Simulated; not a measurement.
# SeO2Eu2, HSE06: a self-consistent calculation at fixed positions

Program: an electronic-structure code (development build), plane waves with its own PAW datasets. The cell is a known structure type with other elements put in, at an estimated volume. It was generated, and needn't be a real material.

## Input

Lengths are in Å, energies in eV and positions fractional. Keys for the starting density, mixing and convergence are left out.

```yaml
crystal:
  lattice:
    - [2.031225, 3.518184, 0.0]
    - [-2.031225, 3.518184, 0.0]
    - [0.0, 0.0, 7.233776]
  atoms:
    - { symbol: Se, position: [0.0, 0.0, 0.0] }
    - { symbol: O, position: [0.3333, 0.3334, 0.62] }
    - { symbol: O, position: [0.6667, 0.6666, 0.38] }
    - { symbol: Eu, position: [0.3333, 0.3334, 0.29], spin: 7.0 }
    - { symbol: Eu, position: [0.6667, 0.6666, 0.71], spin: 7.0 }
kpoints:
  mp_grid: { grid: [3, 3, 2], shift: [0, 0, 0] }
magnetization:
  spin_polarized: true
scf:
  occupations: { method: fermi_dirac }
hamiltonian:
  pseudopotentials: { kind: paw }
  xc: hse06
basis:
  ecutwfc: 420
```

## Result

The hybrid ran on the mesh above. Its free energy and density were then corrected to a 5×5×3 mesh, by adding the change that a PBE run showed between the two meshes.

- Free energy: -24150.0154 eV per cell, -4830.0031 eV per atom (its zero depends on the PAW datasets)
- Valence electrons: 62
- k-points at the start of the run: 8
- Spin: collinear
- Total spin moment of the cell: about 12.0 μB

Electrons near each atom are the smooth valence density's integral over a sphere (radii in Å: Se 1.40, O 0.95, Eu 1.40). The spheres may overlap, only waves up to 11 Å⁻¹ are summed, and the values aren't ionic charges. The spin moments are the program's own, from other spheres that don't overlap.

| Atom | Electrons | Spin moment, μB |
|---|---|---|
| Se 1 | 15.10 | -0.06 |
| O 2 | 5.67 | -0.07 |
| O 3 | 5.67 | -0.07 |
| Eu 4 | 14.49 | 5.95 |
| Eu 5 | 14.49 | 5.95 |

Long-wave Fourier components of the smooth valence density, as its integral over the cell times exp(-iG·r), in electrons:

| h k l | d, Å | Re | Im |
|---|---|---|---|
| 0 0 1 | 7.234 | -0.90 | 0.00 |
| 0 0 2 | 3.617 | -6.32 | 0.00 |
| 0 1 0 | 3.518 | -3.87 | 0.00 |
| 1 1 0 | 3.518 | -3.85 | 0.00 |
| 1 0 0 | 3.518 | -3.85 | 0.00 |
| 0 1 1 | 3.164 | 6.32 | 0.00 |
| 0 1 -1 | 3.164 | 28.3 | 0.00 |
| 1 1 1 | 3.164 | 28.3 | 0.00 |
| 1 1 -1 | 3.164 | 6.30 | 0.00 |
| 1 0 1 | 3.164 | 6.30 | 0.00 |
| 1 0 -1 | 3.164 | 28.3 | 0.00 |
| 0 1 2 | 2.522 | 16.2 | 0.00 |
| 0 1 -2 | 2.522 | 16.5 | 0.00 |
| 1 1 2 | 2.522 | 16.5 | 0.00 |

This state isn't known to be the ground state.
